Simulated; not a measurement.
# CoF3K, PBE +U: a self-consistent calculation at fixed positions

Program: an electronic-structure code (development build), plane waves with its own PAW datasets. The cell is a known structure type with other elements put in, at an estimated volume. It was generated, and needn't be a real material.

## Input

Lengths are in Å, energies in eV and positions fractional. Keys for the starting density, mixing and convergence are left out.

```yaml
crystal:
  lattice:
    - [4.2150865, 0.0, 0.0]
    - [0.0, 4.2150865, 0.0]
    - [0.0, 0.0, 4.2150865]
  atoms:
    - { symbol: Co, position: [0.0, 0.0, 0.0], spin: 3.0 }
    - { symbol: F, position: [0.5, 0.0, 0.0] }
    - { symbol: F, position: [0.0, 0.5, 0.0] }
    - { symbol: F, position: [0.0, 0.0, 0.5] }
    - { symbol: K, position: [0.5, 0.5, 0.5] }
kpoints:
  mp_grid: { grid: [4, 4, 4], shift: [0.5, 0.5, 0.5] }
magnetization:
  spin_polarized: true
scf:
  occupations: { method: fermi_dirac, width: 0.039 }
hamiltonian:
  pseudopotentials: { kind: paw }
  xc: pbe
  hubbard:
    projectors: all-electron-ortho-atomic
    sites: [{ species: Co, l: d, u_eff: 3.45 }]
basis:
  ecutwfc: 420
```

## Result

- Free energy: -9091.1466 eV per cell, -1818.2293 eV per atom (its zero depends on the PAW datasets)
- Energy extrapolated to zero smearing: -9091.1466 eV per cell
- Valence electrons: 47
- k-points at the start of the run: 32 (the crystal's symmetry wasn't imposed)
- Spin: collinear
- Total spin moment of the cell: about 3.0 μB

Electrons near each atom are the smooth valence density's integral over a sphere (radii in Å: Co 1.39, F 0.96, K 1.40). The spheres may overlap, only waves up to 11 Å⁻¹ are summed, and the values aren't ionic charges. The spin moments are the program's own, from other spheres that don't overlap.

| Atom | Electrons | Spin moment, μB |
|---|---|---|
| Co 1 | 16.13 | 2.66 |
| F 2 | 6.70 | 0.05 |
| F 3 | 6.70 | 0.05 |
| F 4 | 6.70 | 0.05 |
| K 5 | 7.82 | 0.00 |

Eigenvalues of the Hubbard occupation matrices (spin up; spin down):

- Co 1 3d: 1.00 1.00 1.00 1.00 1.00; 0.03 0.08 0.08 1.00 1.00

Long-wave Fourier components of the smooth valence density, as its integral over the cell times exp(-iG·r), in electrons:

| h k l | d, Å | Re | Im |
|---|---|---|---|
| 0 0 1 | 4.215 | 13.9 | 0.00 |
| 0 1 0 | 4.215 | 13.9 | 0.00 |
| 1 0 0 | 4.215 | 13.9 | 0.00 |
| 0 1 1 | 2.981 | 11.9 | 0.00 |
| 0 1 -1 | 2.981 | 11.8 | 0.00 |
| 1 0 1 | 2.981 | 11.9 | 0.00 |
| 1 0 -1 | 2.981 | 11.8 | 0.00 |
| 1 1 0 | 2.981 | 11.9 | 0.00 |
| 1 -1 0 | 2.981 | 11.8 | 0.00 |
| 1 1 1 | 2.434 | -7.35 | 0.00 |
| 1 1 -1 | 2.434 | -7.38 | 0.00 |
| 1 -1 1 | 2.434 | -7.38 | 0.00 |
| 1 -1 -1 | 2.434 | -7.38 | 0.00 |
| 0 0 2 | 2.107 | 25.9 | 0.00 |

This state isn't known to be the ground state.
